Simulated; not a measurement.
# O6Ti2La2, r2SCAN: a self-consistent calculation at fixed positions

Program: an electronic-structure code (development build), plane waves with its own PAW datasets. The cell is a slab in vacuum. It was generated, and needn't be a real material.

## Input

Lengths are in Å, energies in eV and positions fractional. Keys for the starting density, mixing and convergence are left out.

```yaml
crystal:
  lattice:
    - [3.879406, 0.0, 0.0]
    - [0.006195, -4.005197, 0.0]
    - [0.0, 0.0, 19.2597]
  atoms:
    - { symbol: O, position: [0.484863, 0.993156, 0.150075] }
    - { symbol: O, position: [0.459351, 0.066847, 0.356308] }
    - { symbol: O, position: [0.03779, 0.5365, 0.145036] }
    - { symbol: O, position: [0.023903, 0.484017, 0.355128] }
    - { symbol: O, position: [0.462686, 0.546037, 0.040184] }
    - { symbol: O, position: [0.550014, 0.479259, 0.25038] }
    - { symbol: Ti, position: [0.50993, 0.506999, 0.156449], spin: 1.0 }
    - { symbol: Ti, position: [0.520689, 0.50945, 0.359059], spin: 1.0 }
    - { symbol: La, position: [0.020384, 0.967708, 0.060004] }
    - { symbol: La, position: [0.03834, 0.965916, 0.257708] }
kpoints:
  mp_grid: { grid: [5, 5, 1], shift: [0.5, 0.0, 0.0] }
magnetization:
  spin_polarized: true
scf:
  occupations: { method: fermi_dirac }
hamiltonian:
  pseudopotentials: { kind: paw }
  xc: r2scan
basis:
  ecutwfc: 500
```

## Result

- Free energy: -20964.7419 eV per cell, -2096.4742 eV per atom (its zero depends on the PAW datasets)
- Energy extrapolated to zero smearing: -20964.6766 eV per cell
- Valence electrons: 82
- k-points at the start of the run: 13
- Spin: collinear
- Total spin moment of the cell: about 0.3 μB

Electrons near each atom are the smooth valence density's integral over a sphere (radii in Å: O 0.95, Ti 1.40, La 1.40). The spheres may overlap, only waves up to 11 Å⁻¹ are summed, and the values aren't ionic charges. The spin moments are the program's own, from other spheres that don't overlap.

| Atom | Electrons | Spin moment, μB |
|---|---|---|
| O 1 | 5.78 | 0.00 |
| O 2 | 5.75 | -0.03 |
| O 3 | 5.83 | 0.00 |
| O 4 | 5.75 | -0.03 |
| O 5 | 5.60 | 0.00 |
| O 6 | 5.79 | -0.01 |
| Ti 7 | 12.21 | -0.18 |
| Ti 8 | 11.77 | 0.42 |
| La 9 | 8.17 | -0.02 |
| La 10 | 8.13 | 0.02 |

Long-wave Fourier components of the smooth valence density, as its integral over the cell times exp(-iG·r), in electrons:

| h k l | d, Å | Re | Im |
|---|---|---|---|
| 0 0 1 | 19.260 | 14.0 | -60.0 |
| 0 0 2 | 9.630 | -16.0 | -7.76 |
| 0 0 3 | 6.420 | 7.84 | -13.2 |
| 0 0 4 | 4.815 | -18.8 | -9.41 |
| 0 1 0 | 4.005 | -16.3 | 2.96 |
| 0 1 1 | 3.921 | 1.84 | 17.4 |
| 0 1 -1 | 3.921 | -0.42 | -7.62 |
| 1 0 0 | 3.879 | -15.8 | -3.90 |
| 0 0 5 | 3.852 | 3.54 | 16.0 |
| 1 0 1 | 3.803 | -1.64 | 10.3 |
| 1 0 -1 | 3.803 | 2.40 | -14.1 |
| 0 1 2 | 3.698 | 9.06 | -0.01 |
| 0 1 -2 | 3.698 | -1.09 | 3.16 |
| 1 0 2 | 3.598 | 3.07 | -2.22 |

This state isn't known to be the ground state.
